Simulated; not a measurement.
# B4Si2W, r2SCAN: a self-consistent calculation at fixed positions

Program: an electronic-structure code (development build), plane waves with its own PAW datasets. The cell is a stack of two films. It was generated, and needn't be a real material.

## Input

Lengths are in Å, energies in eV and positions fractional. Keys for the starting density, mixing and convergence are left out.

```yaml
crystal:
  lattice:
    - [2.761837, -0.003171, 0.020892]
    - [0.837918, -3.767059, -0.00986]
    - [0.055184, 0.029753, 7.090988]
  atoms:
    - { symbol: B, position: [0.336405, 0.929162, 0.058135] }
    - { symbol: B, position: [0.797205, 0.940593, 0.247796] }
    - { symbol: B, position: [0.810725, 0.449054, 0.112663] }
    - { symbol: B, position: [0.317068, 0.452704, 0.308629] }
    - { symbol: Si, position: [0.474237, 0.225857, 0.711139] }
    - { symbol: Si, position: [0.7074, 0.672465, 0.887913] }
    - { symbol: W, position: [0.158095, 0.791822, 0.502147] }
kpoints:
  mp_grid: { grid: [7, 5, 3], shift: [0.5, 0.0, 0.5] }
magnetization:
  spin_polarized: false
scf:
  occupations: { method: fermi_dirac, width: 0.018 }
  lower_state_search: "off"
hamiltonian:
  pseudopotentials: { kind: paw }
  xc: r2scan
basis:
  ecutwfc: 500
```

## Result

- Free energy: -12291.7288 eV per cell, -1755.9613 eV per atom (its zero depends on the PAW datasets)
- Energy extrapolated to zero smearing: -12291.7272 eV per cell
- Valence electrons: 34
- k-points at the start of the run: 53
- Spin: not polarised

Electrons near each atom are the smooth valence density's integral over a sphere (radii in Å: B 1.15, Si 1.40, W 1.40). The spheres may overlap, only waves up to 11 Å⁻¹ are summed, and the values aren't ionic charges.

| Atom | Electrons |
|---|---|
| B 1 | 3.10 |
| B 2 | 3.01 |
| B 3 | 3.03 |
| B 4 | 3.16 |
| Si 5 | 3.71 |
| Si 6 | 4.44 |
| W 7 | 13.03 |

Long-wave Fourier components of the smooth valence density, as its integral over the cell times exp(-iG·r), in electrons:

| h k l | d, Å | Re | Im |
|---|---|---|---|
| 0 0 1 | 7.090 | -7.17 | -2.32 |
| 0 1 0 | 3.766 | 1.61 | 9.10 |
| 0 0 2 | 3.545 | 6.29 | -1.01 |
| 0 1 -1 | 3.338 | -2.50 | -6.50 |
| 0 1 1 | 3.314 | -1.32 | -5.95 |
| 1 0 0 | 2.695 | 2.20 | -4.65 |
| 0 1 -2 | 2.592 | 2.28 | 7.53 |
| 0 1 2 | 2.570 | 1.12 | 5.86 |
| 1 0 1 | 2.533 | -3.15 | 5.09 |
| 1 0 -1 | 2.505 | -3.47 | 6.19 |
| 1 1 0 | 2.461 | 4.85 | 1.82 |
| 0 0 3 | 2.363 | -4.34 | -0.04 |
| 1 1 1 | 2.332 | -4.69 | -3.94 |
| 1 1 -1 | 2.317 | -5.95 | -3.51 |

This state isn't known to be the ground state.
